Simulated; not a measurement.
# CeRu2As2, a composed functional: a self-consistent calculation at fixed positions

Program: an electronic-structure code (development build), plane waves with its own PAW datasets. The cell is a known structure type with other elements put in, at an estimated volume. It was generated, and needn't be a real material.

## Input

Lengths are in Å, energies in eV and positions fractional. Keys for the starting density, mixing and convergence are left out.

```yaml
crystal:
  lattice:
    - [0.0, 3.973429, 0.0]
    - [3.973429, 0.0, 0.0]
    - [1.986715, 1.986715, -6.259597]
  atoms:
    - { symbol: Ce, position: [0.0, 0.0, 0.0] }
    - { symbol: Ru, position: [0.25, 0.75, 0.5] }
    - { symbol: Ru, position: [0.75, 0.25, 0.5] }
    - { symbol: As, position: [0.36, 0.36, 0.28] }
    - { symbol: As, position: [0.64, 0.64, 0.72] }
kpoints:
  mp_grid: { grid: [5, 5, 3], shift: [0.0, 0.0, 0.5] }
magnetization:
  spin_polarized: false
scf:
  occupations: { method: fermi_dirac, width: 0.0231 }
  lower_state_search: standard
hamiltonian:
  pseudopotentials: { kind: paw }
  xc: { exchange: r2scan, correlation: pbesol }
basis:
  ecutwfc: 500
```

## Result

- Free energy: -28140.2037 eV per cell, -5628.0407 eV per atom (its zero depends on the PAW datasets)
- Energy extrapolated to zero smearing: -28140.1979 eV per cell
- Valence electrons: 74
- k-points at the start of the run: 24
- Spin: not polarised

Electrons near each atom are the smooth valence density's integral over a sphere (radii in Å: Ce 1.40, Ru 1.40, As 1.40). The spheres may overlap, only waves up to 11 Å⁻¹ are summed, and the values aren't ionic charges.

| Atom | Electrons |
|---|---|
| Ce 1 | 9.21 |
| Ru 2 | 15.45 |
| Ru 3 | 15.45 |
| As 4 | 14.60 |
| As 5 | 14.60 |

Long-wave Fourier components of the smooth valence density, as its integral over the cell times exp(-iG·r), in electrons:

| h k l | d, Å | Re | Im |
|---|---|---|---|
| 0 0 1 | 6.260 | -24.1 | 0.00 |
| 0 1 0 | 3.787 | -8.41 | 0.00 |
| 0 1 1 | 3.787 | -8.41 | 0.00 |
| 1 0 0 | 3.787 | -8.41 | 0.00 |
| 1 0 1 | 3.787 | -8.41 | 0.00 |
| 0 0 2 | 3.130 | 5.59 | 0.00 |
| 0 1 2 | 2.878 | 21.3 | 0.00 |
| 1 0 2 | 2.878 | 21.3 | 0.00 |
| 1 0 -1 | 2.878 | 21.3 | 0.00 |
| 0 1 -1 | 2.878 | 21.3 | 0.00 |
| 1 1 1 | 2.810 | 5.03 | 0.00 |
| 1 -1 0 | 2.810 | 5.04 | 0.00 |
| 1 1 0 | 2.563 | 16.4 | 0.00 |
| 1 1 2 | 2.563 | 16.4 | 0.00 |

This state isn't known to be the ground state.
